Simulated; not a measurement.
# O6Ti2La2, PBE +U: a self-consistent calculation at fixed positions

Program: an electronic-structure code (development build), plane waves with its own PAW datasets. The cell matches entry 4124868 of the Crystallography Open Database, at 0.970 times its volume per atom.

## Input

Lengths are in Å, energies in eV and positions fractional. Keys for the starting density, mixing and convergence are left out.

```yaml
crystal:
  lattice:
    - [3.87979104, 0.0, 0.0]
    - [0.0, 3.87979104, 0.0]
    - [0.0, 0.0, 7.75958207]
  atoms:
    - { symbol: O, position: [0.5, 0.5, 0.0] }
    - { symbol: O, position: [0.5, 0.5, 0.5] }
    - { symbol: O, position: [0.0, 0.5, 0.25] }
    - { symbol: O, position: [0.0, 0.5, 0.75] }
    - { symbol: O, position: [0.5, 0.0, 0.25] }
    - { symbol: O, position: [0.5, 0.0, 0.75] }
    - { symbol: Ti, position: [0.5, 0.5, 0.25], spin: 1.0 }
    - { symbol: Ti, position: [0.5, 0.5, 0.75], spin: 1.0 }
    - { symbol: La, position: [0.0, 0.0, 0.0] }
    - { symbol: La, position: [0.0, 0.0, 0.5] }
kpoints:
  mp_grid: { grid: [5, 5, 3], shift: [0.5, 0.5, 0.0] }
magnetization:
  spin_polarized: true
scf:
  occupations: { method: fermi_dirac, width: 0.0428 }
hamiltonian:
  pseudopotentials: { kind: paw }
  xc: pbe
  hubbard:
    projectors: all-electron-ortho-atomic
    sites: [{ species: Ti, l: d, u_eff: 2.3 }]
basis:
  ecutwfc: 420
```

## Result

- Free energy: -20916.5054 eV per cell, -2091.6505 eV per atom (its zero depends on the PAW datasets)
- Energy extrapolated to zero smearing: -20916.4976 eV per cell
- Valence electrons: 82
- k-points at the start of the run: 12
- Spin: collinear
- Total spin moment of the cell: about 0.3 μB

Electrons near each atom are the smooth valence density's integral over a sphere (radii in Å: O 0.95, Ti 1.40, La 1.40). The spheres may overlap, only waves up to 11 Å⁻¹ are summed, and the values aren't ionic charges. The spin moments are the program's own, from other spheres that don't overlap.

| Atom | Electrons | Spin moment, μB |
|---|---|---|
| O 1 | 5.78 | 0.00 |
| O 2 | 5.78 | 0.00 |
| O 3 | 5.78 | 0.00 |
| O 4 | 5.78 | 0.00 |
| O 5 | 5.78 | 0.00 |
| O 6 | 5.78 | 0.00 |
| Ti 7 | 12.35 | 0.08 |
| Ti 8 | 12.35 | 0.08 |
| La 9 | 8.20 | 0.01 |
| La 10 | 8.20 | 0.01 |

Long-wave Fourier components of the smooth valence density, as the integral over the cell of the density times exp(-iG·r), in electrons:

| h k l | d, Å | Re | Im |
|---|---|---|---|
| 0 1 0 | 3.880 | -15.9 | 0.00 |
| 1 0 0 | 3.880 | -15.9 | 0.00 |
| 0 0 2 | 3.880 | -15.9 | 0.00 |
| 1 1 0 | 2.743 | 11.8 | 0.00 |
| 1 -1 0 | 2.743 | 11.8 | 0.00 |
| 0 1 2 | 2.743 | 11.8 | 0.00 |
| 0 1 -2 | 2.743 | 11.8 | 0.00 |
| 1 0 2 | 2.743 | 11.8 | 0.00 |
| 1 0 -2 | 2.743 | 11.8 | 0.00 |
| 1 1 2 | 2.240 | 14.4 | 0.00 |
| 1 1 -2 | 2.240 | 14.4 | 0.00 |
| 1 -1 2 | 2.240 | 14.4 | 0.00 |
| 1 -1 -2 | 2.240 | 14.4 | 0.00 |
| 0 2 0 | 1.940 | 29.2 | 0.00 |

This state isn't known to be the ground state.
